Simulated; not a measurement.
# SnZr2Sb3, PBE: a self-consistent calculation at fixed positions

Program: an electronic-structure code (development build), plane waves with its own PAW datasets. The cell is a known structure type with other elements put in, at an estimated volume, with no exact symmetry. It was generated, and needn't be a real material.

## Input

Lengths are in Å, energies in eV and positions fractional. Keys for the starting density, mixing and convergence are left out.

```yaml
crystal:
  lattice:
    - [4.15650449, -0.05237516, 0.13600679]
    - [-0.05237516, 4.11404099, -0.15461315]
    - [0.30018893, -0.34125657, 8.79235858]
  atoms:
    - { symbol: Sn, position: [0.005912, 0.020285, 0.006363] }
    - { symbol: Zr, position: [0.009716, 0.498298, 0.726839] }
    - { symbol: Zr, position: [0.51728, 0.018025, 0.263606] }
    - { symbol: Sb, position: [0.487782, 0.500306, 0.992712] }
    - { symbol: Sb, position: [0.957801, 0.521052, 0.394242] }
    - { symbol: Sb, position: [0.484475, 0.997652, 0.613996] }
kpoints:
  mp_grid: { grid: [4, 5, 2], shift: [0.5, 0.5, 0.0] }
magnetization:
  spin_polarized: false
scf:
  occupations: { method: fermi_dirac }
  lower_state_search: "off"
hamiltonian:
  pseudopotentials: { kind: paw }
  xc: pbe
basis:
  ecutwfc: 420
```

## Result

- Free energy: -33847.9495 eV per cell, -5641.3249 eV per atom (its zero depends on the PAW datasets)
- Energy extrapolated to zero smearing: -33847.9114 eV per cell
- Valence electrons: 83
- k-points at the start of the run: 20
- Spin: not polarised

Electrons near each atom are the smooth valence density's integral over a sphere (radii in Å: Sn 1.40, Zr 1.40, Sb 1.40). The spheres may overlap, only waves up to 11 Å⁻¹ are summed, and the values aren't ionic charges.

| Atom | Electrons |
|---|---|
| Sn 1 | 12.39 |
| Zr 2 | 9.94 |
| Zr 3 | 9.93 |
| Sb 4 | 13.24 |
| Sb 5 | 13.14 |
| Sb 6 | 13.16 |

Long-wave Fourier components of the smooth valence density, as its integral over the cell times exp(-iG·r), in electrons:

| h k l | d, Å | Re | Im |
|---|---|---|---|
| 0 0 1 | 8.759 | 2.83 | 0.60 |
| 0 0 2 | 4.380 | 9.99 | -1.00 |
| 1 0 0 | 4.149 | -1.07 | 1.01 |
| 0 1 0 | 4.104 | -0.83 | -0.62 |
| 1 0 1 | 3.848 | 2.40 | -1.84 |
| 0 1 -1 | 3.829 | -0.07 | -0.07 |
| 1 0 -1 | 3.658 | -4.87 | -3.00 |
| 0 1 1 | 3.614 | -0.18 | -4.21 |
| 1 0 2 | 3.115 | -3.14 | 12.5 |
| 0 1 -2 | 3.114 | -0.82 | 16.6 |
| 1 -1 0 | 2.950 | -11.5 | -2.27 |
| 0 0 3 | 2.920 | 28.5 | -0.08 |
| 1 0 -2 | 2.918 | 3.47 | -13.5 |
| 0 1 2 | 2.889 | -2.73 | -15.7 |

This state isn't known to be the ground state.
